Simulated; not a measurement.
# Mn2O5Cl2Ca3, r2SCAN +U: a self-consistent calculation at fixed positions

Program: an electronic-structure code (development build), plane waves with its own PAW datasets. The cell is a known structure type with other elements put in, at an estimated volume. It was generated, and needn't be a real material.

## Input

Lengths are in Å, energies in eV and positions fractional. Keys for the starting density, mixing and convergence are left out.

```yaml
crystal:
  lattice:
    - [0.0, 3.78700403, 0.0]
    - [3.78700403, 0.0, 0.0]
    - [1.89350252, 1.89350252, -11.97947469]
  atoms:
    - { symbol: Mn, position: [0.92295, 0.92295, 0.1541] }
    - { symbol: Mn, position: [0.07705, 0.07705, 0.8459] }
    - { symbol: O, position: [0.0, 0.0, 0.0] }
    - { symbol: O, position: [0.41182, 0.91182, 0.17636] }
    - { symbol: O, position: [0.91182, 0.41182, 0.17636] }
    - { symbol: O, position: [0.58818, 0.08818, 0.82364] }
    - { symbol: O, position: [0.08818, 0.58818, 0.82364] }
    - { symbol: Cl, position: [0.79525, 0.79525, 0.4095] }
    - { symbol: Cl, position: [0.20475, 0.20475, 0.5905] }
    - { symbol: Ca, position: [0.5, 0.5, 0.0] }
    - { symbol: Ca, position: [0.34453, 0.34453, 0.31094] }
    - { symbol: Ca, position: [0.65547, 0.65547, 0.68906] }
kpoints:
  mp_grid: { grid: [5, 5, 2], shift: [0.5, 0.5, 0.5] }
magnetization:
  spin_polarized: false
scf:
  occupations: { method: fermi_dirac }
  lower_state_search: "off"
hamiltonian:
  pseudopotentials: { kind: paw }
  xc: r2scan
  hubbard:
    projectors: all-electron-ortho-atomic
    sites: [{ species: Mn, l: d, u_eff: 4.03 }]
basis:
  ecutwfc: 500
```

## Result

- Free energy: -18290.8173 eV per cell, -1524.2348 eV per atom (its zero depends on the PAW datasets)
- Energy extrapolated to zero smearing: -18290.8110 eV per cell
- Valence electrons: 104
- k-points at the start of the run: 15
- Spin: not polarised

Electrons near each atom are the smooth valence density's integral over a sphere (radii in Å: Mn 1.40, O 0.95, Cl 1.28, Ca 1.40). The spheres may overlap, only waves up to 11 Å⁻¹ are summed, and the values aren't ionic charges.

| Atom | Electrons |
|---|---|
| Mn 1 | 15.58 |
| Mn 2 | 15.58 |
| O 3 | 5.82 |
| O 4 | 5.76 |
| O 5 | 5.76 |
| O 6 | 5.76 |
| O 7 | 5.76 |
| Cl 8 | 6.27 |
| Cl 9 | 6.27 |
| Ca 10 | 8.31 |
| Ca 11 | 8.43 |
| Ca 12 | 8.43 |

Eigenvalues of the Hubbard occupation matrices (for one spin):

- Mn 1 3d: 0.14 0.19 0.33 0.99 0.99
- Mn 2 3d: 0.14 0.19 0.33 0.99 0.99

Long-wave Fourier components of the smooth valence density, as its integral over the cell times exp(-iG·r), in electrons:

| h k l | d, Å | Re | Im |
|---|---|---|---|
| 0 0 1 | 11.979 | 24.1 | 0.00 |
| 0 0 2 | 5.990 | -16.1 | 0.00 |
| 0 0 3 | 3.993 | -17.5 | 0.00 |
| 0 1 1 | 3.741 | 14.1 | 0.00 |
| 1 0 1 | 3.741 | 14.1 | 0.00 |
| 0 1 0 | 3.741 | 14.1 | 0.00 |
| 1 0 0 | 3.741 | 14.1 | 0.00 |
| 0 1 2 | 3.422 | 7.23 | 0.00 |
| 0 1 -1 | 3.422 | 7.23 | 0.00 |
| 1 0 2 | 3.422 | 7.23 | 0.00 |
| 1 0 -1 | 3.422 | 7.23 | 0.00 |
| 0 0 4 | 2.995 | -13.9 | 0.00 |
| 0 1 3 | 2.971 | -11.2 | 0.00 |
| 0 1 -2 | 2.971 | -11.2 | 0.00 |

A later search on this cell and these settings reached a state 32 meV per atom lower, so the state above isn't the ground state.
